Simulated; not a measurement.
# As4Hf4, r2SCAN with spin-orbit coupling: a self-consistent calculation at fixed positions

Program: an electronic-structure code (development build), plane waves with its own PAW datasets. The cell is a known structure type with other elements put in, at an estimated volume. It was generated, and needn't be a real material.

## Input

Lengths are in Å, energies in eV and positions fractional. Keys for the starting density, mixing and convergence are left out.

```yaml
crystal:
  lattice:
    - [1.891643, 3.276418, 0.0]
    - [-1.891643, 3.276418, 0.0]
    - [0.0, 0.0, 12.749153]
  atoms:
    - { symbol: As, position: [0.0, 0.0, 0.0] }
    - { symbol: As, position: [0.0, 0.0, 0.5] }
    - { symbol: As, position: [0.3333, 0.3334, 0.75] }
    - { symbol: As, position: [0.6666, 0.6667, 0.25] }
    - { symbol: Hf, position: [0.3333, 0.3334, 0.125] }
    - { symbol: Hf, position: [0.6666, 0.6667, 0.625] }
    - { symbol: Hf, position: [0.3333, 0.3334, 0.375] }
    - { symbol: Hf, position: [0.6667, 0.6667, 0.875] }
kpoints:
  mp_grid: { grid: [6, 6, 2], shift: [0.0, 0.0, 0.0] }
magnetization:
  noncollinear: true
  spin_orbit: true
scf:
  occupations: { method: fermi_dirac }
hamiltonian:
  pseudopotentials: { kind: paw_fr }
  xc: r2scan
basis:
  ecutwfc: 500
```

## Result

- Free energy: -82285.4894 eV per cell, -10285.6862 eV per atom (its zero depends on the PAW datasets)
- Energy extrapolated to zero smearing: -82285.4486 eV per cell
- Valence electrons: 164
- k-points at the start of the run: 40
- Spin: spinor wavefunctions, with every site's spin moment under 0.01 μB

Electrons near each atom are the smooth valence density's integral over a sphere (radii in Å: As 1.40, Hf 1.40). The spheres may overlap, only waves up to 11 Å⁻¹ are summed, and the values aren't ionic charges.

| Atom | Electrons |
|---|---|
| As 1 | 14.53 |
| As 2 | 14.53 |
| As 3 | 14.52 |
| As 4 | 14.52 |
| Hf 5 | 24.00 |
| Hf 6 | 24.00 |
| Hf 7 | 24.00 |
| Hf 8 | 24.00 |

Long-wave Fourier components of the smooth valence density, as its integral over the cell times exp(-iG·r), in electrons:

| h k l | d, Å | Re | Im |
|---|---|---|---|
| 0 0 2 | 6.375 | -0.06 | 0.00 |
| 0 1 0 | 3.276 | -26.0 | 0.01 |
| 1 0 0 | 3.276 | -26.0 | -0.01 |
| 1 1 0 | 3.276 | -26.0 | 0.01 |
| 0 0 4 | 3.187 | -29.8 | 0.00 |
| 0 1 1 | 3.173 | -26.0 | 0.01 |
| 0 1 -1 | 3.173 | 26.0 | -0.01 |
| 1 0 1 | 3.173 | -26.0 | 0.00 |
| 1 0 -1 | 3.173 | 26.0 | 0.01 |
| 1 1 1 | 3.173 | 25.9 | 0.00 |
| 1 1 -1 | 3.173 | -26.0 | 0.01 |
| 0 1 2 | 2.914 | 29.8 | 0.00 |
| 0 1 -2 | 2.914 | 29.8 | 0.00 |
| 1 0 2 | 2.914 | 29.8 | 0.01 |

This state isn't known to be the ground state.
